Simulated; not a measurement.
# Pt2Te2Cu2As2Mg2, BLYP +U: a self-consistent calculation at fixed positions

Program: an electronic-structure code (development build), plane waves with its own PAW datasets. The cell is a stack of two films. It was generated, and needn't be a real material.

## Input

Lengths are in Å, energies in eV and positions fractional. Keys for the starting density, mixing and convergence are left out.

```yaml
crystal:
  lattice:
    - [6.741325, -0.006324, 0.00065]
    - [-0.569758, 3.933433, 0.001932]
    - [0.000776, 0.004053, 8.057698]
  atoms:
    - { symbol: Pt, position: [0.344622, 0.950677, 0.378748] }
    - { symbol: Pt, position: [0.114985, 0.352288, 0.265392] }
    - { symbol: Te, position: [0.475524, 0.031664, 0.062644] }
    - { symbol: Te, position: [0.918248, 0.739185, 0.145371] }
    - { symbol: Cu, position: [0.618047, 0.907909, 0.588972] }
    - { symbol: Cu, position: [0.602108, 0.408469, 0.817141] }
    - { symbol: As, position: [0.287613, 0.372569, 0.571604] }
    - { symbol: As, position: [0.951621, 0.860863, 0.813808] }
    - { symbol: Mg, position: [0.854756, 0.389407, 0.574016] }
    - { symbol: Mg, position: [0.364436, 0.853649, 0.818104] }
kpoints:
  mp_grid: { grid: [3, 5, 3], shift: [0.5, 0.0, 0.0] }
magnetization:
  spin_polarized: false
scf:
  occupations: { method: methfessel_paxton, width: 0.083 }
  lower_state_search: "off"
hamiltonian:
  pseudopotentials: { kind: paw }
  xc: blyp
  hubbard:
    projectors: all-electron-ortho-atomic
    sites: [{ species: Cu, l: d, u_eff: 5.78 }]
basis:
  ecutwfc: 420
```

## Result

- Free energy: -65945.2412 eV per cell, -6594.5241 eV per atom (its zero depends on the PAW datasets)
- Energy extrapolated to zero smearing: -65945.2409 eV per cell
- Valence electrons: 156
- k-points at the start of the run: 23
- Spin: not polarised

Electrons near each atom are the smooth valence density's integral over a sphere (radii in Å: Pt 1.40, Te 1.40, Cu 1.40, As 1.40, Mg 1.40). The spheres may overlap, only waves up to 11 Å⁻¹ are summed, and the values aren't ionic charges.

| Atom | Electrons |
|---|---|
| Pt 1 | 17.12 |
| Pt 2 | 17.16 |
| Te 3 | 14.34 |
| Te 4 | 14.20 |
| Cu 5 | 18.59 |
| Cu 6 | 18.58 |
| As 7 | 14.14 |
| As 8 | 13.95 |
| Mg 9 | 8.97 |
| Mg 10 | 9.54 |

Eigenvalues of the Hubbard occupation matrices (for one spin):

- Cu 5 3d: 0.98 0.99 0.99 0.99 0.99
- Cu 6 3d: 0.98 0.99 0.99 0.99 0.99

Long-wave Fourier components of the smooth valence density, as its integral over the cell times exp(-iG·r), in electrons:

| h k l | d, Å | Re | Im |
|---|---|---|---|
| 0 0 1 | 8.058 | -10.8 | 12.7 |
| 1 0 0 | 6.671 | -16.8 | -5.29 |
| 1 0 1 | 5.139 | -19.4 | -11.1 |
| 1 0 -1 | 5.138 | 30.6 | 31.8 |
| 0 0 2 | 4.029 | -12.4 | -6.94 |
| 0 1 0 | 3.933 | 13.3 | 4.29 |
| 1 -1 0 | 3.624 | -9.00 | -9.64 |
| 0 1 1 | 3.536 | -2.40 | 4.93 |
| 0 1 -1 | 3.533 | 5.90 | 13.8 |
| 1 0 2 | 3.449 | -2.37 | -1.82 |
| 1 0 -2 | 3.448 | -35.0 | 5.00 |
| 2 0 0 | 3.335 | 14.4 | 6.62 |
| 1 -1 -1 | 3.306 | -2.09 | -39.3 |
| 1 -1 1 | 3.304 | 11.0 | -17.7 |

This state isn't known to be the ground state.
